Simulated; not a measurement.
# Mg2Na6O8, r2SCAN: a self-consistent calculation at fixed positions

Program: an electronic-structure code (development build), plane waves with its own PAW datasets. The cell is a known structure type with other elements put in, then strained and with its atoms displaced. It was generated, and needn't be a real material.

## Input

Lengths are in Å, energies in eV and positions fractional. Keys for the starting density, mixing and convergence are left out.

```yaml
crystal:
  lattice:
    - [-0.047759, 4.710644, 3.242765]
    - [0.10748, -4.768159, 3.326076]
    - [6.556889, -0.078416, -3.224699]
  atoms:
    - { symbol: Mg, position: [0.087564, 0.069129, 0.233915] }
    - { symbol: Mg, position: [0.875284, 0.852013, 0.744809] }
    - { symbol: Na, position: [0.612381, 0.677769, 0.255768] }
    - { symbol: Na, position: [0.38629, 0.360422, 0.746739] }
    - { symbol: Na, position: [0.507107, 0.969289, 0.00148] }
    - { symbol: Na, position: [0.956415, 0.531641, 0.949176] }
    - { symbol: Na, position: [0.735357, 0.225312, 0.50371] }
    - { symbol: Na, position: [0.272031, 0.779014, 0.505873] }
    - { symbol: O, position: [0.7286, 0.770798, 0.019308] }
    - { symbol: O, position: [0.246691, 0.201207, 0.022387] }
    - { symbol: O, position: [0.502251, 0.526094, 0.514787] }
    - { symbol: O, position: [0.029512, 0.031955, 0.537222] }
    - { symbol: O, position: [0.40192, 0.87431, 0.318997] }
    - { symbol: O, position: [0.600045, 0.115729, 0.688641] }
    - { symbol: O, position: [0.874033, 0.361179, 0.264757] }
    - { symbol: O, position: [0.094653, 0.577577, 0.672635] }
kpoints:
  mp_grid: { grid: [4, 4, 3], shift: [0.0, 0.0, 0.0] }
magnetization:
  spin_polarized: false
scf:
  occupations: { method: fermi_dirac }
  lower_state_search: "off"
hamiltonian:
  pseudopotentials: { kind: paw }
  xc: r2scan
basis:
  ecutwfc: 500
```

## Result

- Free energy: -17325.8150 eV per cell, -1082.8634 eV per atom (its zero depends on the PAW datasets)
- Energy extrapolated to zero smearing: -17325.4209 eV per cell
- Valence electrons: 122
- k-points at the start of the run: 26
- Spin: not polarised

Electrons near each atom are the smooth valence density's integral over a sphere (radii in Å: Mg 1.40, Na 1.40, O 0.95). The spheres may overlap, only waves up to 11 Å⁻¹ are summed, and the values aren't ionic charges.

| Atom | Electrons |
|---|---|
| Mg 1 | 8.99 |
| Mg 2 | 8.87 |
| Na 3 | 8.72 |
| Na 4 | 8.63 |
| Na 5 | 8.61 |
| Na 6 | 8.37 |
| Na 7 | 9.20 |
| Na 8 | 9.34 |
| O 9 | 5.64 |
| O 10 | 5.47 |
| O 11 | 5.44 |
| O 12 | 5.50 |
| O 13 | 5.52 |
| O 14 | 5.50 |
| O 15 | 5.35 |
| O 16 | 5.44 |

Long-wave Fourier components of the smooth valence density, as its integral over the cell times exp(-iG·r), in electrons:

| h k l | d, Å | Re | Im |
|---|---|---|---|
| 0 0 1 | 6.583 | -8.07 | 2.85 |
| 0 1 0 | 5.089 | 8.89 | 5.89 |
| 0 1 -1 | 4.971 | -2.25 | 8.19 |
| 1 0 -1 | 4.967 | 2.37 | 1.55 |
| 1 0 0 | 4.954 | -2.17 | 3.92 |
| 1 -1 0 | 4.737 | 1.21 | 0.39 |
| 1 -1 -1 | 3.905 | 1.90 | -2.00 |
| 1 -1 1 | 3.787 | 14.7 | -4.21 |
| 0 1 1 | 3.473 | 3.23 | -4.43 |
| 1 0 -2 | 3.401 | -3.65 | -0.47 |
| 1 0 1 | 3.388 | 2.68 | 5.32 |
| 0 1 -2 | 3.362 | 6.80 | 6.09 |
| 0 0 2 | 3.292 | 2.28 | -6.96 |
| 1 1 -1 | 3.284 | 0.53 | 3.09 |

This state isn't known to be the ground state.
